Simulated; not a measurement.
# Be3F6, PBE: a self-consistent calculation at fixed positions

Program: an electronic-structure code (development build), plane waves with its own PAW datasets. The cell is a crystal's, with a point defect. It was generated, and needn't be a real material.

## Input

Lengths are in Å, energies in eV and positions fractional. Keys for the starting density, mixing and convergence are left out.

```yaml
crystal:
  lattice:
    - [2.457187, 4.158034, -0.008023]
    - [-2.544488, 4.208438, -0.00152]
    - [-0.00714, -0.00605, 5.317975]
  atoms:
    - { symbol: Be, position: [0.526693, 0.482948, 0.007645] }
    - { symbol: F, position: [0.485668, 0.005119, 0.330204] }
    - { symbol: Be, position: [0.971609, 0.513273, 0.703128] }
    - { symbol: F, position: [0.222386, 0.187428, 0.501679] }
    - { symbol: F, position: [0.789944, 0.375943, 0.865229] }
    - { symbol: F, position: [0.587569, 0.214918, 0.153431] }
    - { symbol: F, position: [0.804983, 0.760339, 0.511358] }
    - { symbol: F, position: [0.254203, 0.545674, 0.869772] }
    - { symbol: Be, position: [0.426908, 0.805849, 0.168501] }
kpoints:
  mp_grid: { grid: [4, 4, 4], shift: [0.5, 0.0, 0.5] }
magnetization:
  spin_polarized: false
scf:
  occupations: { method: fermi_dirac }
  lower_state_search: "off"
hamiltonian:
  pseudopotentials: { kind: paw }
  xc: pbe
basis:
  ecutwfc: 420
```

## Result

- Free energy: -5120.1832 eV per cell, -568.9092 eV per atom (its zero depends on the PAW datasets)
- Energy extrapolated to zero smearing: -5120.1218 eV per cell
- Valence electrons: 48
- k-points at the start of the run: 32
- Spin: not polarised

Electrons near each atom are the smooth valence density's integral over a sphere (radii in Å: Be 1.31, F 0.96). The spheres may overlap, only waves up to 11 Å⁻¹ are summed, and the values aren't ionic charges.

| Atom | Electrons |
|---|---|
| Be 1 | 7.99 |
| F 2 | 6.94 |
| Be 3 | 4.36 |
| F 4 | 6.74 |
| F 5 | 6.87 |
| F 6 | 6.84 |
| F 7 | 6.81 |
| F 8 | 6.83 |
| Be 9 | 3.30 |

Long-wave Fourier components of the smooth valence density, as its integral over the cell times exp(-iG·r), in electrons:

| h k l | d, Å | Re | Im |
|---|---|---|---|
| 0 0 1 | 5.318 | -2.17 | -0.79 |
| 0 1 0 | 4.332 | -1.91 | -7.51 |
| 1 0 0 | 4.254 | -7.76 | 2.42 |
| 1 1 0 | 4.183 | -9.60 | 4.30 |
| 0 1 1 | 3.360 | -14.4 | -18.5 |
| 0 1 -1 | 3.357 | -8.61 | 8.49 |
| 1 0 -1 | 3.328 | -5.02 | -9.24 |
| 1 0 1 | 3.316 | -2.01 | 12.9 |
| 1 1 -1 | 3.291 | 14.5 | -1.64 |
| 1 1 1 | 3.284 | 21.1 | 9.85 |
| 0 0 2 | 2.659 | 4.75 | 8.00 |
| 1 -1 0 | 2.500 | -4.12 | -4.14 |
| 1 2 0 | 2.457 | -13.2 | -5.04 |
| 2 1 0 | 2.414 | 2.95 | -2.25 |

This state isn't known to be the ground state.
